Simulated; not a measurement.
# Y4P4, PBE: a self-consistent calculation at fixed positions

Program: an electronic-structure code (development build), plane waves with its own PAW datasets. The cell is strained, with displaced atoms. It was generated, and needn't be a real material.

## Input

Lengths are in Å, energies in eV and positions fractional. Keys for the starting density, mixing and convergence are left out.

```yaml
crystal:
  lattice:
    - [-5.74923, -0.025817, -0.032336]
    - [0.032336, -0.083765, 5.649304]
    - [2.9166, 5.703315, 2.757056]
  atoms:
    - { symbol: "Y", position: [0.755635, 0.234616, 0.504544] }
    - { symbol: "Y", position: [0.250209, 0.750488, 0.500912] }
    - { symbol: "Y", position: [0.009222, 0.499188, 0.013093] }
    - { symbol: "Y", position: [0.509186, 0.003776, 0.002273] }
    - { symbol: P, position: [0.006333, 0.995672, 0.002795] }
    - { symbol: P, position: [0.499263, 0.507852, 0.995901] }
    - { symbol: P, position: [0.751817, 0.744374, 0.508247] }
    - { symbol: P, position: [0.244882, 0.258927, 0.495636] }
kpoints:
  mp_grid: { grid: [4, 4, 3], shift: [0.5, 0.5, 0.0] }
magnetization:
  spin_polarized: false
scf:
  occupations: { method: fermi_dirac }
  lower_state_search: "off"
hamiltonian:
  pseudopotentials: { kind: paw }
  xc: pbe
basis:
  ecutwfc: 420
```

## Result

- Free energy: -18430.5987 eV per cell, -2303.8248 eV per atom (its zero depends on the PAW datasets)
- Energy extrapolated to zero smearing: -18430.5878 eV per cell
- Valence electrons: 64
- k-points at the start of the run: 24
- Spin: not polarised

Electrons near each atom are the smooth valence density's integral over a sphere (radii in Å: Y 1.40, P 1.39). The spheres may overlap, only waves up to 11 Å⁻¹ are summed, and the values aren't ionic charges.

| Atom | Electrons |
|---|---|
| Y 1 | 8.84 |
| Y 2 | 8.85 |
| Y 3 | 8.86 |
| Y 4 | 8.83 |
| P 5 | 4.61 |
| P 6 | 4.60 |
| P 7 | 4.59 |
| P 8 | 4.62 |

Long-wave Fourier components of the smooth valence density, as its integral over the cell times exp(-iG·r), in electrons:

| h k l | d, Å | Re | Im |
|---|---|---|---|
| 0 0 1 | 5.730 | -0.02 | -0.41 |
| 1 0 -1 | 5.158 | 0.05 | 0.55 |
| 0 1 0 | 5.126 | 0.46 | 0.10 |
| 1 0 0 | 5.120 | 0.45 | -0.17 |
| 0 1 1 | 5.007 | -0.57 | 0.41 |
| 1 -1 -1 | 4.052 | -0.03 | -0.95 |
| 1 1 0 | 4.005 | 0.02 | 1.16 |
| 1 -1 0 | 3.332 | -14.2 | 1.41 |
| 1 1 -1 | 3.326 | -14.2 | -0.41 |
| 1 -1 -2 | 3.286 | -14.1 | -0.06 |
| 1 1 1 | 3.242 | -14.0 | 1.03 |
| 0 1 -1 | 3.208 | -0.31 | -0.33 |
| 1 0 -2 | 3.195 | -0.33 | 0.85 |
| 1 0 1 | 3.168 | -0.62 | -0.55 |

This state isn't known to be the ground state.
